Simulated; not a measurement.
# B2Pt6Na2, PBE: a self-consistent calculation at fixed positions

Program: an electronic-structure code (development build), plane waves with its own PAW datasets. The cell matches entry 1511249 of the Crystallography Open Database, at 0.970 times its volume per atom.

## Input

Lengths are in Å, energies in eV and positions fractional. Keys for the starting density, mixing and convergence are left out.

```yaml
crystal:
  lattice:
    - [2.745546, 4.755422, 0.0]
    - [-2.745546, 4.755422, 0.0]
    - [0.0, 0.0, 5.448526]
  atoms:
    - { symbol: B, position: [0.3333, 0.3334, 0.5] }
    - { symbol: B, position: [0.6666, 0.6667, 0.5] }
    - { symbol: Pt, position: [0.5, 0.5, 0.2422] }
    - { symbol: Pt, position: [0.5, 0.0, 0.2422] }
    - { symbol: Pt, position: [0.0, 0.5, 0.2422] }
    - { symbol: Pt, position: [0.0, 0.5, 0.7578] }
    - { symbol: Pt, position: [0.5, 0.0, 0.7578] }
    - { symbol: Pt, position: [0.5, 0.5, 0.7578] }
    - { symbol: Na, position: [0.0, 0.0, 0.0] }
    - { symbol: Na, position: [0.0, 0.0, 0.5] }
kpoints:
  mp_grid: { grid: [4, 4, 4], shift: [0.0, 0.0, 0.0] }
magnetization:
  spin_polarized: false
scf:
  occupations: { method: fermi_dirac }
  lower_state_search: "off"
hamiltonian:
  pseudopotentials: { kind: paw }
  xc: pbe
basis:
  ecutwfc: 420
```

## Result

- Free energy: -78427.1564 eV per cell, -7842.7156 eV per atom (its zero depends on the PAW datasets)
- Energy extrapolated to zero smearing: -78427.1380 eV per cell
- Valence electrons: 132
- k-points at the start of the run: 21
- Spin: not polarised

Electrons near each atom are the smooth valence density's integral over a sphere (radii in Å: B 1.15, Pt 1.40, Na 1.40). The spheres may overlap, only waves up to 11 Å⁻¹ are summed, and the values aren't ionic charges.

| Atom | Electrons |
|---|---|
| B 1 | 3.52 |
| B 2 | 3.52 |
| Pt 3 | 17.27 |
| Pt 4 | 17.27 |
| Pt 5 | 17.27 |
| Pt 6 | 17.27 |
| Pt 7 | 17.27 |
| Pt 8 | 17.27 |
| Na 9 | 8.48 |
| Na 10 | 8.44 |

Long-wave Fourier components of the smooth valence density, as its integral over the cell times exp(-iG·r), in electrons:

| h k l | d, Å | Re | Im |
|---|---|---|---|
| 0 0 1 | 5.449 | -0.17 | 0.00 |
| 0 1 0 | 4.755 | -15.7 | 0.00 |
| 1 0 0 | 4.755 | -15.7 | 0.00 |
| 1 1 0 | 4.755 | -15.7 | 0.00 |
| 0 1 1 | 3.583 | 0.54 | 0.00 |
| 0 1 -1 | 3.583 | 0.54 | 0.00 |
| 1 0 1 | 3.583 | 0.54 | 0.00 |
| 1 0 -1 | 3.583 | 0.54 | 0.00 |
| 1 1 1 | 3.583 | 0.53 | 0.00 |
| 1 1 -1 | 3.583 | 0.53 | 0.00 |
| 1 -1 0 | 2.745 | -4.99 | 0.00 |
| 1 2 0 | 2.745 | -4.99 | 0.00 |
| 2 1 0 | 2.745 | -4.99 | 0.00 |
| 0 0 2 | 2.724 | -43.5 | 0.00 |

This state isn't known to be the ground state.
